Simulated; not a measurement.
# CoDyCaN2, a composed functional: a self-consistent calculation at fixed positions

Program: an electronic-structure code (development build), plane waves with its own PAW datasets. The cell is a crystal's, with a point defect. It was generated, and needn't be a real material.

## Input

Lengths are in Å, energies in eV and positions fractional. Keys for the starting density, mixing and convergence are left out.

```yaml
crystal:
  lattice:
    - [-0.004303, 3.578533, -0.000733]
    - [3.559422, -0.004303, 0.003859]
    - [1.770972, 1.788365, -6.10369]
  atoms:
    - { symbol: Co, position: [0.003978, 0.036613, 0.988715] }
    - { symbol: Dy, position: [0.382049, 0.264787, 0.304471] }
    - { symbol: Ca, position: [0.673095, 0.617056, 0.67271] }
    - { symbol: "N", position: [0.215126, 0.136741, 0.679945] }
    - { symbol: "N", position: [0.843519, 0.833037, 0.291703] }
kpoints:
  mp_grid: { grid: [5, 5, 3], shift: [0.0, 0.5, 0.5] }
magnetization:
  spin_polarized: false
scf:
  occupations: { method: fermi_dirac }
  lower_state_search: standard
hamiltonian:
  pseudopotentials: { kind: paw }
  xc: { exchange: r2scan, correlation: pbesol }
basis:
  ecutwfc: 500
```

## Result

- Free energy: -18361.6463 eV per cell, -3672.3293 eV per atom (its zero depends on the PAW datasets)
- Energy extrapolated to zero smearing: -18361.4747 eV per cell
- Valence electrons: 57
- k-points at the start of the run: 38
- Spin: not polarised

Electrons near each atom are the smooth valence density's integral over a sphere (radii in Å: Co 1.39, Dy 1.40, Ca 1.40, N 1.02). The spheres may overlap, only waves up to 11 Å⁻¹ are summed, and the values aren't ionic charges.

| Atom | Electrons |
|---|---|
| Co 1 | 16.97 |
| Dy 2 | 17.91 |
| Ca 3 | 8.65 |
| N 4 | 4.85 |
| N 5 | 4.92 |

Long-wave Fourier components of the smooth valence density, as its integral over the cell times exp(-iG·r), in electrons:

| h k l | d, Å | Re | Im |
|---|---|---|---|
| 0 0 1 | 6.105 | 2.65 | -8.12 |
| 1 0 1 | 3.434 | 10.1 | 7.59 |
| 1 0 0 | 3.434 | 3.28 | -4.59 |
| 0 1 0 | 3.419 | 11.6 | -12.2 |
| 0 1 1 | 3.415 | 3.51 | -1.66 |
| 0 0 2 | 3.053 | -5.82 | 4.11 |
| 1 0 2 | 2.688 | 22.8 | 1.48 |
| 1 0 -1 | 2.687 | 21.1 | -4.85 |
| 0 1 -1 | 2.682 | 21.3 | 1.04 |
| 0 1 2 | 2.676 | 19.0 | 6.69 |
| 1 -1 0 | 2.527 | 29.3 | -8.29 |
| 1 1 1 | 2.521 | 32.0 | 2.33 |
| 1 -1 1 | 2.336 | -0.02 | 2.57 |
| 1 -1 -1 | 2.333 | 8.53 | 8.97 |

This state isn't known to be the ground state.
